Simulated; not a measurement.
# Sr4Sb4Zn2, PBE: a self-consistent calculation at fixed positions

Program: an electronic-structure code (development build), plane waves with its own PAW datasets. The cell is a known structure type with other elements put in, then strained and with its atoms displaced. It was generated, and needn't be a real material.

## Input

Lengths are in Å, energies in eV and positions fractional. Keys for the starting density, mixing and convergence are left out.

```yaml
crystal:
  lattice:
    - [-0.000266, 0.006061, 6.621262]
    - [6.720439, -3.418344, 3.30723]
    - [6.718204, 3.41343, -3.307769]
  atoms:
    - { symbol: Sr, position: [0.268853, 0.053311, 0.654904] }
    - { symbol: Sr, position: [0.65527, 0.984896, 0.34917] }
    - { symbol: Sr, position: [0.208834, 0.685571, 0.03595] }
    - { symbol: Sr, position: [0.796783, 0.319484, 0.905129] }
    - { symbol: Sb, position: [0.286608, 0.808246, 0.417809] }
    - { symbol: Sb, position: [0.742972, 0.131705, 0.633227] }
    - { symbol: Sb, position: [0.210735, 0.402048, 0.858798] }
    - { symbol: Sb, position: [0.742159, 0.614732, 0.188525] }
    - { symbol: Zn, position: [0.257117, 0.507875, 0.49965] }
    - { symbol: Zn, position: [0.809218, 0.47973, 0.568384] }
kpoints:
  mp_grid: { grid: [4, 3, 3], shift: [0.5, 0.0, 0.0] }
magnetization:
  spin_polarized: false
scf:
  occupations: { method: fermi_dirac }
  lower_state_search: "off"
hamiltonian:
  pseudopotentials: { kind: paw }
  xc: pbe
basis:
  ecutwfc: 420
```

## Result

- Free energy: -46758.7543 eV per cell, -4675.8754 eV per atom (its zero depends on the PAW datasets)
- Energy extrapolated to zero smearing: -46758.7446 eV per cell
- Valence electrons: 124
- k-points at the start of the run: 18
- Spin: not polarised

Electrons near each atom are the smooth valence density's integral over a sphere (radii in Å: Sr 1.40, Sb 1.40, Zn 1.40). The spheres may overlap, only waves up to 11 Å⁻¹ are summed, and the values aren't ionic charges.

| Atom | Electrons |
|---|---|
| Sr 1 | 8.04 |
| Sr 2 | 8.07 |
| Sr 3 | 8.12 |
| Sr 4 | 8.12 |
| Sb 5 | 13.30 |
| Sb 6 | 13.34 |
| Sb 7 | 13.33 |
| Sb 8 | 13.21 |
| Zn 9 | 11.28 |
| Zn 10 | 11.46 |

Long-wave Fourier components of the smooth valence density, as its integral over the cell times exp(-iG·r), in electrons:

| h k l | d, Å | Re | Im |
|---|---|---|---|
| 0 1 1 | 6.719 | 21.9 | -3.57 |
| 0 1 0 | 6.096 | -19.6 | 1.09 |
| 0 0 1 | 6.093 | -22.3 | 8.56 |
| 1 0 -1 | 5.940 | 1.08 | -9.07 |
| 1 1 0 | 5.939 | 3.98 | -0.94 |
| 1 0 0 | 4.761 | 1.41 | -1.18 |
| 1 1 -1 | 4.752 | -0.52 | -1.87 |
| 1 -1 -1 | 3.886 | 22.2 | 3.76 |
| 1 1 1 | 3.884 | -14.3 | 3.49 |
| 1 2 0 | 3.881 | 21.6 | 7.29 |
| 1 0 -2 | 3.879 | -22.4 | -15.5 |
| 0 2 1 | 3.748 | -26.7 | 9.37 |
| 0 1 2 | 3.746 | -14.7 | 4.49 |
| 1 -1 -2 | 3.710 | 1.75 | 12.4 |

This state isn't known to be the ground state.
